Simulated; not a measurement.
# O2Pd, r2SCAN: a self-consistent calculation at fixed positions

Program: an electronic-structure code (development build), plane waves with its own PAW datasets. The cell is a crystal's, with a point defect. It was generated, and needn't be a real material.

## Input

Lengths are in Å, energies in eV and positions fractional. Keys for the starting density, mixing and convergence are left out.

```yaml
crystal:
  lattice:
    - [3.091892, 0.019712, 0.021627]
    - [0.019712, 2.978123, -0.028021]
    - [0.038026, -0.04927, 5.268641]
  atoms:
    - { symbol: O, position: [0.012145, 0.990984, 0.244306] }
    - { symbol: O, position: [0.984737, 0.028115, 0.760849] }
    - { symbol: Pd, position: [0.972064, 0.536053, 0.491955] }
kpoints:
  mp_grid: { grid: [6, 6, 4], shift: [0.0, 0.0, 0.0] }
magnetization:
  spin_polarized: false
scf:
  occupations: { method: gaussian, width: 0.289 }
  lower_state_search: "off"
hamiltonian:
  pseudopotentials: { kind: paw }
  xc: r2scan
basis:
  ecutwfc: 500
```

## Result

- Free energy: -8116.6237 eV per cell, -2705.5412 eV per atom (its zero depends on the PAW datasets)
- Energy extrapolated to zero smearing: -8116.5457 eV per cell
- Valence electrons: 30
- k-points at the start of the run: 76
- Spin: not polarised

Electrons near each atom are the smooth valence density's integral over a sphere (radii in Å: O 0.95, Pd 1.40). The spheres may overlap, only waves up to 11 Å⁻¹ are summed, and the values aren't ionic charges.

| Atom | Electrons |
|---|---|
| O 1 | 5.47 |
| O 2 | 5.40 |
| Pd 3 | 17.43 |

Long-wave Fourier components of the smooth valence density, as the integral over the cell of the density times exp(-iG·r), in electrons:

| h k l | d, Å | Re | Im |
|---|---|---|---|
| 0 0 1 | 5.268 | -14.5 | -0.76 |
| 1 0 0 | 3.091 | 20.3 | 2.11 |
| 0 1 0 | 2.978 | -2.49 | 2.05 |
| 1 0 1 | 2.683 | -10.4 | -2.34 |
| 1 0 -1 | 2.650 | -9.13 | -1.26 |
| 0 0 2 | 2.634 | 2.43 | 1.30 |
| 0 1 -1 | 2.613 | 9.30 | -2.75 |
| 0 1 1 | 2.571 | 11.2 | -1.87 |
| 1 1 0 | 2.159 | -1.76 | 0.11 |
| 1 -1 0 | 2.131 | -1.22 | -2.73 |
| 1 0 2 | 2.019 | 1.28 | 2.18 |
| 1 1 -1 | 2.000 | 7.46 | -0.76 |
| 1 1 1 | 1.995 | 7.81 | -0.05 |
| 0 1 -2 | 1.992 | -12.8 | 2.56 |

This state isn't known to be the ground state.
